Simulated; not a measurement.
# Pb4Ca2, a composed functional: a self-consistent calculation at fixed positions

Program: an electronic-structure code (development build), plane waves with its own PAW datasets. The cell is a known structure type with other elements put in, at an estimated volume. It was generated, and needn't be a real material.

## Input

Lengths are in Å, energies in eV and positions fractional. Keys for the starting density, mixing and convergence are left out.

```yaml
crystal:
  lattice:
    - [-2.652771, 4.182713, 4.516832]
    - [5.305541, 0.0, 0.0]
    - [2.652771, 4.182713, -4.516832]
  atoms:
    - { symbol: Pb, position: [0.197, 0.162, 0.873] }
    - { symbol: Pb, position: [0.627, 0.162, 0.303] }
    - { symbol: Pb, position: [0.803, 0.838, 0.127] }
    - { symbol: Pb, position: [0.373, 0.838, 0.697] }
    - { symbol: Ca, position: [0.782, 0.532, 0.718] }
    - { symbol: Ca, position: [0.218, 0.468, 0.282] }
kpoints:
  mp_grid: { grid: [3, 4, 3], shift: [0.0, 0.5, 0.0] }
magnetization:
  spin_polarized: false
scf:
  occupations: { method: fermi_dirac }
  lower_state_search: "off"
hamiltonian:
  pseudopotentials: { kind: paw }
  xc:
    exchange: { pbe: { weight: 1.0, kappa: 0.783, mu: 0.2174 } }
    correlation: pbe
basis:
  ecutwfc: 420
```

## Result

- Free energy: -51241.8515 eV per cell, -8540.3086 eV per atom (its zero depends on the PAW datasets)
- Energy extrapolated to zero smearing: -51241.8003 eV per cell
- Valence electrons: 76
- k-points at the start of the run: 12
- Spin: not polarised

Electrons near each atom are the smooth valence density's integral over a sphere (radii in Å: Pb 1.40, Ca 1.40). The spheres may overlap, only waves up to 11 Å⁻¹ are summed, and the values aren't ionic charges.

| Atom | Electrons |
|---|---|
| Pb 1 | 12.07 |
| Pb 2 | 12.07 |
| Pb 3 | 12.07 |
| Pb 4 | 12.07 |
| Ca 5 | 8.31 |
| Ca 6 | 8.31 |

Long-wave Fourier components of the smooth valence density, as its integral over the cell times exp(-iG·r), in electrons:

| h k l | d, Å | Re | Im |
|---|---|---|---|
| 0 0 1 | 6.138 | 5.47 | 0.00 |
| 1 0 0 | 6.138 | -5.47 | 0.00 |
| 1 -1 -1 | 4.575 | 7.61 | 0.00 |
| 0 1 0 | 4.575 | 7.59 | 0.00 |
| 1 0 -1 | 4.517 | -5.25 | 0.00 |
| 1 0 1 | 4.183 | 21.8 | 0.00 |
| 1 -1 -2 | 3.181 | 10.7 | 0.00 |
| 2 -1 -1 | 3.181 | -10.7 | 0.00 |
| 0 1 -1 | 3.181 | 10.7 | 0.00 |
| 1 1 0 | 3.181 | -10.7 | 0.00 |
| 0 1 2 | 3.087 | 25.7 | 0.00 |
| 1 1 1 | 3.087 | 25.7 | 0.00 |
| 1 -1 1 | 3.087 | 25.7 | 0.00 |
| 2 -1 0 | 3.087 | 25.7 | 0.00 |

This state isn't known to be the ground state.
